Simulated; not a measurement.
# TlNCa3, HSE06: a self-consistent calculation at fixed positions

Program: an electronic-structure code (development build), plane waves with its own PAW datasets. The cell is a known structure type with other elements put in, at an estimated volume. It was generated, and needn't be a real material.

## Input

Lengths are in Å, energies in eV and positions fractional. Keys for the starting density, mixing and convergence are left out.

```yaml
crystal:
  lattice:
    - [5.002303, 0.0, 0.0]
    - [0.0, 5.002303, 0.0]
    - [0.0, 0.0, 5.002303]
  atoms:
    - { symbol: Tl, position: [0.5, 0.5, 0.5] }
    - { symbol: "N", position: [0.0, 0.0, 0.0] }
    - { symbol: Ca, position: [0.0, 0.5, 0.5] }
    - { symbol: Ca, position: [0.5, 0.0, 0.5] }
    - { symbol: Ca, position: [0.5, 0.5, 0.0] }
kpoints:
  mp_grid: { grid: [2, 2, 2], shift: [0, 0, 0] }
magnetization:
  spin_polarized: false
scf:
  occupations: { method: fermi_dirac, width: 0.1015 }
hamiltonian:
  pseudopotentials: { kind: paw }
  xc: hse06
basis:
  ecutwfc: 420
```

## Result

The hybrid ran on the mesh above. Its free energy and density were then corrected to a 4×4×4 mesh, by adding the change that a PBE run showed between the two meshes.

- Free energy: -17274.8625 eV per cell, -3454.9725 eV per atom (its zero depends on the PAW datasets)
- Valence electrons: 48
- k-points at the start of the run: 4
- Spin: not polarised

Electrons near each atom are the smooth valence density's integral over a sphere (radii in Å: Tl 1.40, N 1.02, Ca 1.40). The spheres may overlap, only waves up to 11 Å⁻¹ are summed, and the values aren't ionic charges.

| Atom | Electrons |
|---|---|
| Tl 1 | 12.18 |
| N 2 | 4.26 |
| Ca 3 | 8.74 |
| Ca 4 | 8.74 |
| Ca 5 | 8.74 |

Long-wave Fourier components of the smooth valence density, as its integral over the cell times exp(-iG·r), in electrons:

| h k l | d, Å | Re | Im |
|---|---|---|---|
| 0 0 1 | 5.002 | -13.4 | 0.00 |
| 0 1 0 | 5.002 | -13.4 | 0.00 |
| 1 0 0 | 5.002 | -13.4 | 0.00 |
| 0 1 1 | 3.537 | 5.88 | 0.00 |
| 0 1 -1 | 3.537 | 5.88 | 0.00 |
| 1 0 1 | 3.537 | 5.88 | 0.00 |
| 1 0 -1 | 3.537 | 5.88 | 0.00 |
| 1 1 0 | 3.537 | 5.88 | 0.00 |
| 1 -1 0 | 3.537 | 5.88 | 0.00 |
| 1 1 1 | 2.888 | 12.9 | 0.00 |
| 1 1 -1 | 2.888 | 12.9 | 0.00 |
| 1 -1 1 | 2.888 | 12.9 | 0.00 |
| 1 -1 -1 | 2.888 | 12.9 | 0.00 |
| 0 0 2 | 2.501 | 22.2 | 0.00 |

This state isn't known to be the ground state.
